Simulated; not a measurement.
# SnVFe2, PBE +U: a self-consistent calculation at fixed positions

Program: an electronic-structure code (development build), plane waves with its own PAW datasets. The cell matches entry 1523356 of the Crystallography Open Database, at 1.008 times its volume per atom.

## Input

Lengths are in Å, energies in eV and positions fractional. Keys for the starting density, mixing and convergence are left out.

```yaml
crystal:
  lattice:
    - [0.0, 2.98755557, 2.98755557]
    - [2.98755557, 0.0, 2.98755557]
    - [2.98755557, 2.98755557, 0.0]
  atoms:
    - { symbol: Sn, position: [0.0, 0.0, 0.0] }
    - { symbol: V, position: [0.5, 0.5, 0.5], spin: 2, spin_axis: [0.31814, -0.68502, 0.65538] }
    - { symbol: Fe, position: [0.25, 0.25, 0.25], spin: 4, spin_axis: [-0.37856, 0.6742, -0.63415] }
    - { symbol: Fe, position: [0.75, 0.75, 0.75], spin: 4, spin_axis: [-0.32617, -0.55589, -0.76459] }
kpoints:
  mp_grid: { grid: [5, 5, 5], shift: [0.0, 0.0, 0.0] }
magnetization:
  noncollinear: true
  spin_orbit: false
scf:
  occupations: { method: fermi_dirac }
hamiltonian:
  pseudopotentials: { kind: paw }
  xc: pbe
  hubbard:
    projectors: atomic
    sites:
      - { species: Fe, l: d, u_eff: 1.72 }
      - { species: V, l: d, u_eff: 3.98 }
basis:
  ecutwfc: 420
```

## Result

- Free energy: -17890.8976 eV per cell, -4472.7244 eV per atom (its zero depends on the PAW datasets)
- Energy extrapolated to zero smearing: -17890.8390 eV per cell
- Valence electrons: 59
- k-points at the start of the run: 125
- Spin: spinor wavefunctions
- Total spin moment of the cell: about (-0.6, 0.5, -1.2) μB

Electrons near each atom are the smooth valence density's integral over a sphere (radii in Å: Sn 1.40, V 1.40, Fe 1.40). The spheres may overlap, only waves up to 11 Å⁻¹ are summed, and the values aren't ionic charges. The spin moments are the program's own, under a smooth weight round each atom that overlaps its neighbours', so an atom can show some of a neighbour's spin and they needn't add up to the total.

| Atom | Electrons | Spin moment (x, y, z), μB |
|---|---|---|
| Sn 1 | 12.80 | 0.00, 0.00, 0.00 |
| V 2 | 12.40 | 0.89, -0.80, 1.79 |
| Fe 3 | 16.03 | -0.78, 0.71, -1.58 |
| Fe 4 | 16.03 | -0.78, 0.70, -1.59 |

Eigenvalues of the Hubbard occupation matrices (spin and orbital together):

- V 2 3d: 0.13 0.15 0.19 0.20 0.20 0.38 0.77 0.79 0.83 0.83
- Fe 3 3d: 0.34 0.40 0.65 0.66 0.66 0.94 0.94 0.95 0.95 0.95
- Fe 4 3d: 0.34 0.40 0.65 0.66 0.66 0.94 0.94 0.95 0.95 0.95

Long-wave Fourier components of the smooth valence density, as the integral over the cell of the density times exp(-iG·r), in electrons:

| h k l | d, Å | Re | Im |
|---|---|---|---|
| 0 0 1 | 3.450 | -0.04 | 0.00 |
| 0 1 0 | 3.450 | -0.04 | 0.00 |
| 1 0 0 | 3.450 | -0.04 | 0.00 |
| 1 1 1 | 3.450 | -0.04 | 0.00 |
| 0 1 1 | 2.988 | -6.41 | 0.00 |
| 1 0 1 | 2.988 | -6.48 | 0.00 |
| 1 1 0 | 2.988 | -6.48 | 0.00 |
| 0 1 -1 | 2.112 | 29.3 | 0.00 |
| 1 0 -1 | 2.112 | 29.4 | 0.00 |
| 1 1 2 | 2.112 | 29.4 | 0.00 |
| 1 2 1 | 2.112 | 29.4 | 0.00 |
| 1 -1 0 | 2.112 | 29.4 | 0.00 |
| 2 1 1 | 2.112 | 29.3 | 0.00 |
| 0 1 2 | 1.802 | -0.57 | 0.00 |

This state isn't known to be the ground state.
